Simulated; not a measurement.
# Nb3Mn3Si3, PBE: a self-consistent calculation at fixed positions

Program: an electronic-structure code (development build), plane waves with its own PAW datasets. The cell is disordered. It was generated, and needn't be a real material.

## Input

Lengths are in Å, energies in eV and positions fractional. Keys for the starting density, mixing and convergence are left out.

```yaml
crystal:
  lattice:
    - [5.334774, 0.19665, 0.519337]
    - [0.072703, 5.059528, -0.826922]
    - [0.017643, -0.567282, 5.053027]
  atoms:
    - { symbol: Nb, position: [0.583198, 0.051569, 0.202403] }
    - { symbol: Nb, position: [0.128269, 0.766837, 0.203987] }
    - { symbol: Nb, position: [0.950246, 0.895634, 0.756881] }
    - { symbol: Mn, position: [0.03571, 0.298268, 0.539263] }
    - { symbol: Mn, position: [0.746757, 0.521269, 0.957458] }
    - { symbol: Mn, position: [0.665816, 0.555783, 0.454274] }
    - { symbol: Si, position: [0.203408, 0.269698, 0.094424] }
    - { symbol: Si, position: [0.409566, 0.902335, 0.757719] }
    - { symbol: Si, position: [0.364083, 0.480194, 0.778567] }
kpoints:
  mp_grid: { grid: [4, 4, 4], shift: [0.0, 0.0, 0.0] }
magnetization:
  spin_polarized: false
scf:
  occupations: { method: fermi_dirac }
  lower_state_search: "off"
hamiltonian:
  pseudopotentials: { kind: paw }
  xc: pbe
basis:
  ecutwfc: 420
```

## Result

- Free energy: -27257.3797 eV per cell, -3028.5977 eV per atom (its zero depends on the PAW datasets)
- Energy extrapolated to zero smearing: -27257.1939 eV per cell
- Valence electrons: 96
- k-points at the start of the run: 36
- Spin: not polarised

Electrons near each atom are the smooth valence density's integral over a sphere (radii in Å: Nb 1.40, Mn 1.40, Si 1.40). The spheres may overlap, only waves up to 11 Å⁻¹ are summed, and the values aren't ionic charges.

| Atom | Electrons |
|---|---|
| Nb 1 | 11.49 |
| Nb 2 | 11.61 |
| Nb 3 | 11.66 |
| Mn 4 | 14.84 |
| Mn 5 | 14.77 |
| Mn 6 | 14.91 |
| Si 7 | 4.02 |
| Si 8 | 4.05 |
| Si 9 | 4.15 |

Long-wave Fourier components of the smooth valence density, as its integral over the cell times exp(-iG·r), in electrons:

| h k l | d, Å | Re | Im |
|---|---|---|---|
| 1 0 0 | 5.328 | 10.8 | 16.5 |
| 0 1 0 | 4.926 | -11.1 | 5.37 |
| 0 0 1 | 4.866 | -3.57 | -2.61 |
| 0 1 -1 | 4.066 | 3.67 | 12.1 |
| 1 0 1 | 3.806 | -8.42 | 12.9 |
| 1 1 0 | 3.737 | -0.76 | -15.5 |
| 1 -1 0 | 3.509 | 5.29 | -12.6 |
| 1 0 -1 | 3.413 | -2.90 | -8.22 |
| 1 -1 1 | 3.295 | -11.9 | 0.37 |
| 1 1 -1 | 3.173 | -3.93 | 10.0 |
| 0 1 1 | 3.066 | 6.85 | 5.94 |
| 1 1 1 | 2.791 | 6.68 | 12.5 |
| 2 0 0 | 2.664 | 1.35 | -19.5 |
| 1 -1 -1 | 2.542 | -3.76 | -24.3 |

This state isn't known to be the ground state.
